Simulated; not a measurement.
# F12Pt2Mn2, PBE: a self-consistent calculation at fixed positions

Program: an electronic-structure code (development build), plane waves with its own PAW datasets. The cell matches entry 1536610 of the Crystallography Open Database, at 1.031 times its volume per atom.

## Input

Lengths are in Å, energies in eV and positions fractional. Keys for the starting density, mixing and convergence are left out.

```yaml
crystal:
  lattice:
    - [2.57133824, 1.48456643, 4.79241878]
    - [-5.14267647, 2.96913285, 9.58483756]
    - [0.0, -2.96912275, 4.79241878]
  atoms:
    - { symbol: F, position: [0.239, 0.3245, 0.872] }
    - { symbol: F, position: [0.239, 0.8245, 0.872] }
    - { symbol: F, position: [0.872, 0.1195, 0.649] }
    - { symbol: F, position: [0.872, 0.6195, 0.649] }
    - { symbol: F, position: [0.649, 0.436, 0.239] }
    - { symbol: F, position: [0.649, 0.936, 0.239] }
    - { symbol: F, position: [0.761, 0.1755, 0.128] }
    - { symbol: F, position: [0.761, 0.6755, 0.128] }
    - { symbol: F, position: [0.128, 0.3805, 0.351] }
    - { symbol: F, position: [0.128, 0.8805, 0.351] }
    - { symbol: F, position: [0.351, 0.064, 0.761] }
    - { symbol: F, position: [0.351, 0.564, 0.761] }
    - { symbol: Pt, position: [0.0, 0.0, 0.0] }
    - { symbol: Pt, position: [0.0, 0.5, 0.0] }
    - { symbol: Mn, position: [0.5, 0.25, 0.5], spin: 4.5 }
    - { symbol: Mn, position: [0.5, 0.75, 0.5], spin: -4.5 }
kpoints:
  mp_grid: { grid: [4, 2, 4], shift: [0.5, 0.5, 0.5] }
magnetization:
  spin_polarized: true
scf:
  occupations: { method: fermi_dirac }
hamiltonian:
  pseudopotentials: { kind: paw }
  xc: pbe
basis:
  ecutwfc: 420
```

## Result

- Free energy: -42538.8040 eV per cell, -2658.6753 eV per atom (its zero depends on the PAW datasets)
- Energy extrapolated to zero smearing: -42538.8035 eV per cell
- Valence electrons: 150
- k-points at the start of the run: 16
- Spin: collinear
- Total spin moment of the cell: about 0.0 μB

Electrons near each atom are the smooth valence density's integral over a sphere (radii in Å: F 0.96, Pt 1.40, Mn 1.40). The spheres may overlap, only waves up to 11 Å⁻¹ are summed, and the values aren't ionic charges. The spin moments are the program's own, from other spheres that don't overlap.

| Atom | Electrons | Spin moment, μB |
|---|---|---|
| F 1 | 6.75 | 0.02 |
| F 2 | 6.75 | -0.02 |
| F 3 | 6.75 | 0.02 |
| F 4 | 6.75 | -0.02 |
| F 5 | 6.75 | 0.02 |
| F 6 | 6.75 | -0.02 |
| F 7 | 6.75 | 0.02 |
| F 8 | 6.75 | -0.02 |
| F 9 | 6.75 | 0.02 |
| F 10 | 6.75 | -0.02 |
| F 11 | 6.75 | 0.02 |
| F 12 | 6.75 | -0.02 |
| Pt 13 | 17.80 | 0.00 |
| Pt 14 | 17.80 | 0.00 |
| Mn 15 | 14.19 | 4.01 |
| Mn 16 | 14.19 | -4.01 |

Long-wave Fourier components of the smooth valence density, as its integral over the cell times exp(-iG·r), in electrons:

| h k l | d, Å | Re | Im |
|---|---|---|---|
| 1 2 1 | 4.792 | 8.27 | 0.00 |
| 1 0 0 | 4.254 | 7.05 | 0.00 |
| 0 2 0 | 4.254 | 7.05 | 0.00 |
| 0 0 1 | 4.254 | 7.05 | 0.00 |
| 1 2 0 | 3.786 | 60.7 | 0.00 |
| 0 2 1 | 3.786 | 60.7 | 0.00 |
| 1 0 1 | 3.786 | 60.7 | 0.00 |
| 2 2 1 | 2.797 | 28.7 | 0.00 |
| 1 4 1 | 2.797 | 28.7 | 0.00 |
| 1 2 2 | 2.797 | 28.7 | 0.00 |
| 1 0 -1 | 2.571 | 10.2 | 0.00 |
| 0 2 -1 | 2.571 | 10.2 | 0.00 |
| 1 -2 0 | 2.571 | 10.2 | 0.00 |
| 2 4 1 | 2.416 | -2.89 | 0.00 |

This state isn't known to be the ground state.
